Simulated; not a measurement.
# Ge3Mn3Y3, r2SCAN: a self-consistent calculation at fixed positions

Program: an electronic-structure code (development build), plane waves with its own PAW datasets. The cell is a known structure type with other elements put in, at an estimated volume. It was generated, and needn't be a real material.

## Input

Lengths are in Å, energies in eV and positions fractional. Keys for the starting density, mixing and convergence are left out.

```yaml
crystal:
  lattice:
    - [3.543195, 6.136991, 0.0]
    - [-3.543195, 6.136991, 0.0]
    - [0.0, 0.0, 4.228479]
  atoms:
    - { symbol: Ge, position: [0.3333, 0.3334, 0.0] }
    - { symbol: Ge, position: [0.6667, 0.6666, 0.0] }
    - { symbol: Mn, position: [0.2328, 0.7672, 0.0] }
    - { symbol: Mn, position: [0.7672, 0.0, 0.0] }
    - { symbol: Mn, position: [0.0, 0.2328, 0.0] }
    - { symbol: Ge, position: [0.0, 0.0, 0.5] }
    - { symbol: "Y", position: [0.5817, 0.4183, 0.5] }
    - { symbol: "Y", position: [0.4183, 0.0, 0.5] }
    - { symbol: "Y", position: [0.0, 0.5817, 0.5] }
kpoints:
  mp_grid: { grid: [3, 3, 4], shift: [0.0, 0.0, 0.0] }
magnetization:
  spin_polarized: false
scf:
  occupations: { method: methfessel_paxton, width: 0.0211 }
  lower_state_search: "off"
hamiltonian:
  pseudopotentials: { kind: paw }
  xc: r2scan
basis:
  ecutwfc: 500
```

## Result

- Free energy: -36199.9702 eV per cell, -4022.2189 eV per atom (its zero depends on the PAW datasets)
- Energy extrapolated to zero smearing: -36199.9700 eV per cell
- Valence electrons: 120
- k-points at the start of the run: 12
- Spin: not polarised

Electrons near each atom are the smooth valence density's integral over a sphere (radii in Å: Ge 1.40, Mn 1.40, Y 1.40). The spheres may overlap, only waves up to 11 Å⁻¹ are summed, and the values aren't ionic charges.

| Atom | Electrons |
|---|---|
| Ge 1 | 13.08 |
| Ge 2 | 13.08 |
| Mn 3 | 14.21 |
| Mn 4 | 14.21 |
| Mn 5 | 14.21 |
| Ge 6 | 13.03 |
| Y 7 | 8.85 |
| Y 8 | 8.85 |
| Y 9 | 8.85 |

Long-wave Fourier components of the smooth valence density, as the integral over the cell of the density times exp(-iG·r), in electrons:

| h k l | d, Å | Re | Im |
|---|---|---|---|
| 0 1 0 | 6.137 | 9.93 | 0.00 |
| 1 0 0 | 6.137 | 9.93 | 0.00 |
| 1 1 0 | 6.137 | 9.93 | 0.00 |
| 0 0 1 | 4.229 | 26.9 | 0.00 |
| 1 -1 0 | 3.543 | 15.5 | 8.79 |
| 1 2 0 | 3.543 | 15.5 | 8.79 |
| 2 1 0 | 3.543 | 15.5 | -8.79 |
| 0 1 1 | 3.482 | -2.74 | 0.00 |
| 0 1 -1 | 3.482 | -2.74 | 0.00 |
| 1 0 1 | 3.482 | -2.73 | 0.00 |
| 1 0 -1 | 3.482 | -2.73 | 0.00 |
| 1 1 1 | 3.482 | -2.73 | 0.00 |
| 1 1 -1 | 3.482 | -2.73 | 0.00 |
| 0 2 0 | 3.068 | 0.76 | 0.00 |

This state isn't known to be the ground state. Spin polarisation was switched off, and a magnetic state may lie much lower.
